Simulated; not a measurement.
# Cu2O2, r2SCANh: a self-consistent calculation at fixed positions

Program: an electronic-structure code (development build), plane waves with its own PAW datasets. The cell is strained, with displaced atoms. It was generated, and needn't be a real material.

## Input

Lengths are in Å, energies in eV and positions fractional. Keys for the starting density, mixing and convergence are left out.

```yaml
crystal:
  lattice:
    - [2.459526, 1.794661, 0.119583]
    - [2.456108, -1.79006, 0.026927]
    - [0.649738, -0.134121, -5.187889]
  atoms:
    - { symbol: Cu, position: [0.490734, 0.041189, 0.032423], spin: 1.0 }
    - { symbol: Cu, position: [0.980525, 0.519232, 0.471803], spin: 1.0 }
    - { symbol: O, position: [0.457504, 0.579861, 0.774635] }
    - { symbol: O, position: [0.549153, 0.502403, 0.269095] }
kpoints:
  mp_grid: { grid: [6, 6, 4], shift: [0, 0, 0] }
magnetization:
  spin_polarized: true
scf:
  occupations: { method: fermi_dirac, width: 0.0206 }
hamiltonian:
  pseudopotentials: { kind: paw }
  xc: r2scanh
basis:
  ecutwfc: 500
```

## Result

- Free energy: -14394.3958 eV per cell, -3598.5989 eV per atom (its zero depends on the PAW datasets)
- Energy extrapolated to zero smearing: -14394.3958 eV per cell
- Valence electrons: 50
- k-points at the start of the run: 76
- Spin: collinear
- Total spin moment of the cell: about 2.0 μB

Electrons near each atom are the smooth valence density's integral over a sphere (radii in Å: Cu 1.40, O 0.95). The spheres may overlap, only waves up to 11 Å⁻¹ are summed, and the values aren't ionic charges. The spin moments are the program's own, from other spheres that don't overlap.

| Atom | Electrons | Spin moment, μB |
|---|---|---|
| Cu 1 | 18.78 | 0.68 |
| Cu 2 | 18.96 | 0.66 |
| O 3 | 5.61 | 0.39 |
| O 4 | 5.82 | 0.26 |

Long-wave Fourier components of the smooth valence density, as its integral over the cell times exp(-iG·r), in electrons:

| h k l | d, Å | Re | Im |
|---|---|---|---|
| 0 0 1 | 5.200 | 0.12 | -6.40 |
| 1 0 0 | 2.901 | -8.47 | 1.11 |
| 0 1 0 | 2.880 | -8.54 | 0.25 |
| 0 1 1 | 2.630 | 23.7 | -4.47 |
| 0 0 2 | 2.600 | 17.2 | 1.56 |
| 1 0 1 | 2.549 | -23.8 | -2.30 |
| 1 0 -1 | 2.518 | -28.4 | -3.01 |
| 1 1 0 | 2.448 | -18.5 | 0.46 |
| 0 1 -1 | 2.421 | 27.0 | -4.75 |
| 1 1 1 | 2.300 | 0.61 | 7.24 |
| 1 1 -1 | 2.138 | 0.22 | -2.15 |
| 0 1 2 | 2.031 | 2.94 | -12.9 |
| 1 0 2 | 1.950 | 4.80 | 7.36 |
| 1 0 -2 | 1.922 | 6.11 | -6.20 |

This state isn't known to be the ground state.
